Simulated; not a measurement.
# SnTiCo2, a composed functional: a self-consistent calculation at fixed positions

Program: an electronic-structure code (development build), plane waves with its own PAW datasets. The cell is strained, with displaced atoms. It was generated, and needn't be a real material.

## Input

Lengths are in Å, energies in eV and positions fractional. Keys for the starting density, mixing and convergence are left out.

```yaml
crystal:
  lattice:
    - [-0.05307, 2.886834, 2.864721]
    - [3.043624, -0.072775, 2.884426]
    - [3.13216, 2.995076, -0.161311]
  atoms:
    - { symbol: Sn, position: [0.936527, 0.021717, 0.991207] }
    - { symbol: Ti, position: [0.531609, 0.491425, 0.496187] }
    - { symbol: Co, position: [0.23842, 0.228854, 0.268951] }
    - { symbol: Co, position: [0.746426, 0.810983, 0.768134] }
kpoints:
  mp_grid: { grid: [4, 3, 3], shift: [0, 0, 0] }
magnetization:
  spin_polarized: false
scf:
  occupations: { method: fermi_dirac, width: 0.0115 }
hamiltonian:
  pseudopotentials: { kind: paw }
  xc:
    exchange: hjs_pbesol
    correlation: pbesol
    exx: { coeff: 0.3, omega: 0.171 }
basis:
  ecutwfc: 420
```

## Result

The hybrid ran on the mesh above. Its free energy and density were then corrected to a 5×5×5 mesh, by adding the change that a PBEsol run showed between the two meshes.

- Free energy: -18664.0856 eV per cell, -4666.0214 eV per atom (its zero depends on the PAW datasets)
- Valence electrons: 60
- k-points at the start of the run: 19
- Spin: not polarised

Electrons near each atom are the smooth valence density's integral over a sphere (radii in Å: Sn 1.40, Ti 1.40, Co 1.39). The spheres may overlap, only waves up to 11 Å⁻¹ are summed, and the values aren't ionic charges.

| Atom | Electrons |
|---|---|
| Sn 1 | 12.87 |
| Ti 2 | 11.05 |
| Co 3 | 17.07 |
| Co 4 | 17.31 |

Long-wave Fourier components of the smooth valence density, as the integral over the cell of the density times exp(-iG·r), in electrons:

| h k l | d, Å | Re | Im |
|---|---|---|---|
| 0 0 1 | 3.619 | 1.07 | 0.34 |
| 0 1 0 | 3.483 | 8.02 | -2.56 |
| 1 0 0 | 3.444 | 1.25 | 5.19 |
| 1 1 1 | 3.365 | -6.68 | 5.20 |
| 0 1 1 | 3.112 | -8.46 | 5.95 |
| 1 0 1 | 2.973 | -10.9 | 4.08 |
| 1 1 0 | 2.949 | -9.35 | 2.98 |
| 1 0 -1 | 2.192 | 31.1 | 4.19 |
| 0 1 -1 | 2.160 | 30.7 | -1.12 |
| 1 1 2 | 2.160 | 29.2 | -4.45 |
| 1 -1 0 | 2.139 | 29.2 | 5.02 |
| 1 2 1 | 2.093 | 26.6 | -4.73 |
| 2 1 1 | 2.033 | 26.9 | -0.79 |
| 0 1 2 | 1.901 | -3.90 | 1.02 |

This state isn't known to be the ground state. Spin polarisation was switched off, and a magnetic state may lie much lower.
